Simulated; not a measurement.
# CoN3Ca2, PBE0: a self-consistent calculation at fixed positions

Program: an electronic-structure code (development build), plane waves with its own PAW datasets. The cell is a known structure type with other elements put in, at an estimated volume. It was generated, and needn't be a real material.

## Input

Lengths are in Å, energies in eV and positions fractional. Keys for the starting density, mixing and convergence are left out.

```yaml
crystal:
  lattice:
    - [2.453847, 2.313893, 0.0]
    - [2.453847, -2.313893, 0.0]
    - [1.558809, 0.0, -10.89822]
  atoms:
    - { symbol: Co, position: [0.702, 0.702, 0.495] }
    - { symbol: "N", position: [0.183, 0.183, 0.503] }
    - { symbol: "N", position: [0.837, 0.837, 0.323] }
    - { symbol: Ca, position: [0.312, 0.312, 0.273] }
    - { symbol: Ca, position: [0.182, 0.182, 0.719] }
    - { symbol: "N", position: [0.718, 0.718, 0.662] }
kpoints:
  mp_grid: { grid: [4, 4, 1], shift: [0, 0, 0] }
magnetization:
  spin_polarized: false
scf:
  occupations: { method: fermi_dirac }
hamiltonian:
  pseudopotentials: { kind: paw }
  xc: pbe0
basis:
  ecutwfc: 420
```

## Result

The hybrid ran on the mesh above. Its free energy and density were then corrected to a 5×5×2 mesh, by adding the change that a PBE run showed between the two meshes.

- Free energy: -9907.9107 eV per cell, -1651.3184 eV per atom (its zero depends on the PAW datasets)
- Valence electrons: 52
- k-points at the start of the run: 7
- Spin: not polarised

Electrons near each atom are the smooth valence density's integral over a sphere (radii in Å: Co 1.39, N 1.02, Ca 1.40). The spheres may overlap, only waves up to 11 Å⁻¹ are summed, and the values aren't ionic charges.

| Atom | Electrons |
|---|---|
| Co 1 | 16.76 |
| N 2 | 4.47 |
| N 3 | 4.73 |
| Ca 4 | 8.61 |
| Ca 5 | 8.62 |
| N 6 | 4.75 |

Long-wave Fourier components of the smooth valence density, as its integral over the cell times exp(-iG·r), in electrons:

| h k l | d, Å | Re | Im |
|---|---|---|---|
| 0 0 1 | 10.898 | -29.5 | -0.75 |
| 0 0 2 | 5.449 | -0.41 | -0.45 |
| 0 0 3 | 3.633 | -2.73 | 0.59 |
| 0 1 0 | 3.351 | -0.92 | 4.84 |
| 1 0 0 | 3.351 | -0.92 | 4.84 |
| 0 1 1 | 3.295 | 1.82 | -7.98 |
| 1 0 1 | 3.295 | 1.82 | -7.98 |
| 0 1 -1 | 3.119 | 1.72 | -12.6 |
| 1 0 -1 | 3.119 | 1.72 | -12.6 |
| 0 1 2 | 2.987 | -3.92 | 15.3 |
| 1 0 2 | 2.987 | -3.92 | 15.3 |
| 0 1 -2 | 2.738 | -2.51 | 14.2 |
| 1 0 -2 | 2.738 | -2.51 | 14.2 |
| 0 0 4 | 2.725 | 20.3 | 1.57 |

This state isn't known to be the ground state.
